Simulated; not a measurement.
# Rb3AuO, r2SCAN: a self-consistent calculation at fixed positions

Program: an electronic-structure code (development build), plane waves with its own PAW datasets. The cell is strained, with displaced atoms. It was generated, and needn't be a real material.

## Input

Lengths are in Å, energies in eV and positions fractional. Keys for the starting density, mixing and convergence are left out.

```yaml
crystal:
  lattice:
    - [5.75717, 0.196517, -0.126654]
    - [0.196517, 5.445934, -0.024769]
    - [-0.126654, -0.024769, 5.532248]
  atoms:
    - { symbol: Rb, position: [0.483796, 0.470664, 0.00368] }
    - { symbol: Rb, position: [0.001213, 0.500793, 0.473557] }
    - { symbol: Rb, position: [0.522943, 0.994365, 0.478995] }
    - { symbol: Au, position: [0.998838, 0.008317, 0.999656] }
    - { symbol: O, position: [0.508147, 0.52129, 0.543569] }
kpoints:
  mp_grid: { grid: [3, 4, 3], shift: [0.5, 0.5, 0.5] }
magnetization:
  spin_polarized: false
scf:
  occupations: { method: fermi_dirac }
  lower_state_search: "off"
hamiltonian:
  pseudopotentials: { kind: paw }
  xc: r2scan
basis:
  ecutwfc: 500
```

## Result

- Free energy: -23567.1016 eV per cell, -4713.4203 eV per atom (its zero depends on the PAW datasets)
- Energy extrapolated to zero smearing: -23567.0965 eV per cell
- Valence electrons: 52
- k-points at the start of the run: 18
- Spin: not polarised

Electrons near each atom are the smooth valence density's integral over a sphere (radii in Å: Rb 1.40, Au 1.40, O 0.95). The spheres may overlap, only waves up to 11 Å⁻¹ are summed, and the values aren't ionic charges.

| Atom | Electrons |
|---|---|
| Rb 1 | 7.49 |
| Rb 2 | 7.47 |
| Rb 3 | 7.49 |
| Au 4 | 17.77 |
| O 5 | 5.55 |

Long-wave Fourier components of the smooth valence density, as the integral over the cell of the density times exp(-iG·r), in electrons:

| h k l | d, Å | Re | Im |
|---|---|---|---|
| 1 0 0 | 5.742 | 3.75 | 0.67 |
| 0 0 1 | 5.528 | 4.00 | -0.55 |
| 0 1 0 | 5.436 | 3.74 | -1.05 |
| 1 1 0 | 4.093 | 14.3 | 0.64 |
| 1 0 -1 | 4.074 | 14.4 | 0.01 |
| 1 0 1 | 3.897 | 14.1 | -2.96 |
| 0 1 -1 | 3.889 | 14.3 | -1.55 |
| 0 1 1 | 3.863 | 13.8 | -3.77 |
| 1 -1 0 | 3.817 | 14.1 | 1.81 |
| 1 1 -1 | 3.349 | 21.8 | -1.58 |
| 1 1 1 | 3.233 | 21.7 | 3.58 |
| 1 -1 -1 | 3.178 | 21.1 | -3.33 |
| 1 -1 1 | 3.105 | 20.5 | 1.68 |
| 2 0 0 | 2.871 | 27.3 | -0.67 |

This state isn't known to be the ground state.
